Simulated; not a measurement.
# MoYSr2O6, PBE +U: a self-consistent calculation at fixed positions

Program: an electronic-structure code (development build), plane waves with its own PAW datasets. The cell is a known structure type with other elements put in, at an estimated volume. It was generated, and needn't be a real material.

## Input

Lengths are in Å, energies in eV and positions fractional. Keys for the starting density, mixing and convergence are left out.

```yaml
crystal:
  lattice:
    - [0.0, 4.22638419, 4.22638419]
    - [4.22638419, 0.0, 4.22638419]
    - [4.22638419, 4.22638419, 0.0]
  atoms:
    - { symbol: Mo, position: [0.0, 0.0, 0.0], spin: 1.0 }
    - { symbol: "Y", position: [0.5, 0.5, 0.5] }
    - { symbol: Sr, position: [0.25, 0.25, 0.25] }
    - { symbol: Sr, position: [0.75, 0.75, 0.75] }
    - { symbol: O, position: [0.763818893, 0.236181107, 0.236181107] }
    - { symbol: O, position: [0.236181107, 0.763818893, 0.763818893] }
    - { symbol: O, position: [0.236181107, 0.763818893, 0.236181107] }
    - { symbol: O, position: [0.763818893, 0.236181107, 0.763818893] }
    - { symbol: O, position: [0.236181107, 0.236181107, 0.763818893] }
    - { symbol: O, position: [0.763818893, 0.763818893, 0.236181107] }
kpoints:
  mp_grid: { grid: [4, 4, 4], shift: [0.0, 0.0, 0.0] }
magnetization:
  spin_polarized: true
scf:
  occupations: { method: fermi_dirac, width: 0.0283 }
hamiltonian:
  pseudopotentials: { kind: paw }
  xc: pbe
  hubbard:
    projectors: all-electron-ortho-atomic
    sites: [{ species: Mo, l: d, u_eff: 3.92 }]
basis:
  ecutwfc: 420
```

## Result

- Free energy: -19306.0232 eV per cell, -1930.6023 eV per atom (its zero depends on the PAW datasets)
- Energy extrapolated to zero smearing: -19306.0232 eV per cell
- Valence electrons: 81
- k-points at the start of the run: 36 (the crystal's symmetry wasn't imposed)
- Spin: collinear
- Total spin moment of the cell: about 1.0 μB

Electrons near each atom are the smooth valence density's integral over a sphere (radii in Å: Mo 1.40, Y 1.40, Sr 1.40, O 0.95). The spheres may overlap, only waves up to 11 Å⁻¹ are summed, and the values aren't ionic charges. The spin moments are the program's own, from other spheres that don't overlap.

| Atom | Electrons | Spin moment, μB |
|---|---|---|
| Mo 1 | 13.12 | 0.58 |
| Y 2 | 9.18 | 0.01 |
| Sr 3 | 7.93 | 0.00 |
| Sr 4 | 7.93 | 0.00 |
| O 5 | 5.69 | 0.00 |
| O 6 | 5.69 | 0.00 |
| O 7 | 5.69 | 0.00 |
| O 8 | 5.69 | 0.00 |
| O 9 | 5.69 | 0.00 |
| O 10 | 5.69 | 0.00 |

Eigenvalues of the Hubbard occupation matrices (spin up; spin down):

- Mo 1 4d: 0.35 0.35 0.41 0.41 0.96; 0.24 0.29 0.29 0.38 0.38

Long-wave Fourier components of the smooth valence density, as the integral over the cell of the density times exp(-iG·r), in electrons:

| h k l | d, Å | Re | Im |
|---|---|---|---|
| 0 0 1 | 4.880 | 5.57 | 0.00 |
| 0 1 0 | 4.880 | 5.55 | 0.00 |
| 1 0 0 | 4.880 | 5.57 | 0.00 |
| 1 1 1 | 4.880 | 5.57 | 0.00 |
| 0 1 1 | 4.226 | 15.1 | 0.00 |
| 1 0 1 | 4.226 | 15.1 | 0.00 |
| 1 1 0 | 4.226 | 15.1 | 0.00 |
| 0 1 -1 | 2.989 | 13.0 | 0.00 |
| 1 0 -1 | 2.989 | 13.1 | 0.00 |
| 1 1 2 | 2.989 | 13.1 | 0.00 |
| 1 2 1 | 2.989 | 13.0 | 0.00 |
| 1 -1 0 | 2.989 | 13.0 | 0.00 |
| 2 1 1 | 2.989 | 13.1 | 0.00 |
| 1 1 -1 | 2.549 | 1.23 | 0.00 |

This state isn't known to be the ground state.
